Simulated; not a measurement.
# Pd2Se2, PBE +U: a self-consistent calculation at fixed positions

Program: an electronic-structure code (development build), plane waves with its own PAW datasets. The cell is a known structure type with other elements put in, at an estimated volume. It was generated, and needn't be a real material.

## Input

Lengths are in Å, energies in eV and positions fractional. Keys for the starting density, mixing and convergence are left out.

```yaml
crystal:
  lattice:
    - [5.57684859, 2.7884243, 2.7884243]
    - [2.7884243, 5.57684859, 2.7884243]
    - [2.7884243, 2.7884243, 5.57684859]
  atoms:
    - { symbol: Pd, position: [0.0, 0.0, 0.0], spin: 2.0 }
    - { symbol: Pd, position: [0.5, 0.5, 0.5], spin: 2.0 }
    - { symbol: Se, position: [0.25, 0.25, 0.25] }
    - { symbol: Se, position: [0.75, 0.75, 0.75] }
kpoints:
  mp_grid: { grid: [5, 5, 5], shift: [0.5, 0.5, 0.5] }
magnetization:
  spin_polarized: true
scf:
  occupations: { method: fermi_dirac, width: 0.0931 }
hamiltonian:
  pseudopotentials: { kind: paw }
  xc: pbe
  hubbard:
    projectors: all-electron-ortho-atomic
    sites: [{ species: Pd, l: d, u_eff: 1.19 }]
basis:
  ecutwfc: 420
```

## Result

- Free energy: -24883.3325 eV per cell, -6220.8331 eV per atom (its zero depends on the PAW datasets)
- Energy extrapolated to zero smearing: -24883.2914 eV per cell
- Valence electrons: 68
- k-points at the start of the run: 19
- Spin: collinear, with every site's spin moment under 0.01 μB

Electrons near each atom are the smooth valence density's integral over a sphere (radii in Å: Pd 1.40, Se 1.40). The spheres may overlap, only waves up to 11 Å⁻¹ are summed, and the values aren't ionic charges.

| Atom | Electrons |
|---|---|
| Pd 1 | 17.02 |
| Pd 2 | 17.02 |
| Se 3 | 14.77 |
| Se 4 | 14.77 |

Long-wave Fourier components of the smooth valence density, as the integral over the cell of the density times exp(-iG·r), in electrons:

| h k l | d, Å | Re | Im |
|---|---|---|---|
| 2 2 2 | 3.220 | 1.96 | 0.00 |
| 1 0 1 | 3.220 | 1.95 | 0.00 |
| 0 1 1 | 3.220 | 1.95 | 0.00 |
| 1 1 0 | 3.220 | 1.95 | 0.00 |
| 1 1 2 | 2.788 | 42.4 | 0.00 |
| 1 2 1 | 2.788 | 42.4 | 0.00 |
| 2 1 1 | 2.788 | 42.4 | 0.00 |
| 2 3 3 | 1.972 | 29.9 | 0.00 |
| 3 2 3 | 1.972 | 29.9 | 0.00 |
| 3 3 2 | 1.972 | 29.9 | 0.00 |
| 0 1 -1 | 1.972 | 29.9 | 0.00 |
| 1 0 -1 | 1.972 | 29.9 | 0.00 |
| 1 -1 0 | 1.972 | 29.9 | 0.00 |
| 3 3 4 | 1.681 | -1.94 | 0.00 |

This state isn't known to be the ground state.
